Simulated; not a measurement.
# Bi2O2Be, r2SCAN: a self-consistent calculation at fixed positions

Program: an electronic-structure code (development build), plane waves with its own PAW datasets. The cell is a known structure type with other elements put in, at an estimated volume. It was generated, and needn't be a real material.

## Input

Lengths are in Å, energies in eV and positions fractional. Keys for the starting density, mixing and convergence are left out.

```yaml
crystal:
  lattice:
    - [3.606085, 0.0, 0.0]
    - [-1.803043, 3.122966, 0.0]
    - [-1.803043, 1.040989, 8.42138]
  atoms:
    - { symbol: Bi, position: [0.10902, 0.89098, 0.32706] }
    - { symbol: Bi, position: [0.89098, 0.10902, 0.67294] }
    - { symbol: O, position: [0.71648, 0.28352, 0.14944] }
    - { symbol: O, position: [0.28352, 0.71648, 0.85056] }
    - { symbol: Be, position: [0.5, 0.5, 0.5] }
kpoints:
  mp_grid: { grid: [6, 6, 2], shift: [0.5, 0.5, 0.5] }
magnetization:
  spin_polarized: false
scf:
  occupations: { method: fermi_dirac, width: 0.0167 }
  lower_state_search: "off"
hamiltonian:
  pseudopotentials: { kind: paw }
  xc: r2scan
basis:
  ecutwfc: 500
```

## Result

- Free energy: -26044.9653 eV per cell, -5208.9931 eV per atom (its zero depends on the PAW datasets)
- Energy extrapolated to zero smearing: -26044.9614 eV per cell
- Valence electrons: 44
- k-points at the start of the run: 21
- Spin: not polarised

Electrons near each atom are the smooth valence density's integral over a sphere (radii in Å: Bi 1.40, O 0.95, Be 1.31). The spheres may overlap, only waves up to 11 Å⁻¹ are summed, and the values aren't ionic charges.

| Atom | Electrons |
|---|---|
| Bi 1 | 12.74 |
| Bi 2 | 12.74 |
| O 3 | 5.35 |
| O 4 | 5.35 |
| Be 5 | 2.17 |

Long-wave Fourier components of the smooth valence density, as its integral over the cell times exp(-iG·r), in electrons:

| h k l | d, Å | Re | Im |
|---|---|---|---|
| 0 0 1 | 8.421 | -7.31 | 0.00 |
| 0 0 2 | 4.211 | -13.6 | 0.00 |
| 0 1 0 | 3.099 | 9.94 | 0.00 |
| 1 0 0 | 3.099 | 9.94 | 0.00 |
| 1 -1 -1 | 3.099 | 9.95 | 0.00 |
| 1 -1 0 | 3.032 | -4.43 | 0.00 |
| 0 1 1 | 3.032 | -4.42 | 0.00 |
| 1 0 -1 | 3.032 | -4.42 | 0.00 |
| 0 0 3 | 2.807 | 6.24 | 0.00 |
| 0 1 -1 | 2.800 | -7.30 | 0.00 |
| 1 -1 -2 | 2.800 | -7.30 | 0.00 |
| 1 0 1 | 2.800 | -7.30 | 0.00 |
| 0 1 2 | 2.656 | -20.4 | 0.00 |
| 1 0 -2 | 2.656 | -20.4 | 0.00 |

This state isn't known to be the ground state.
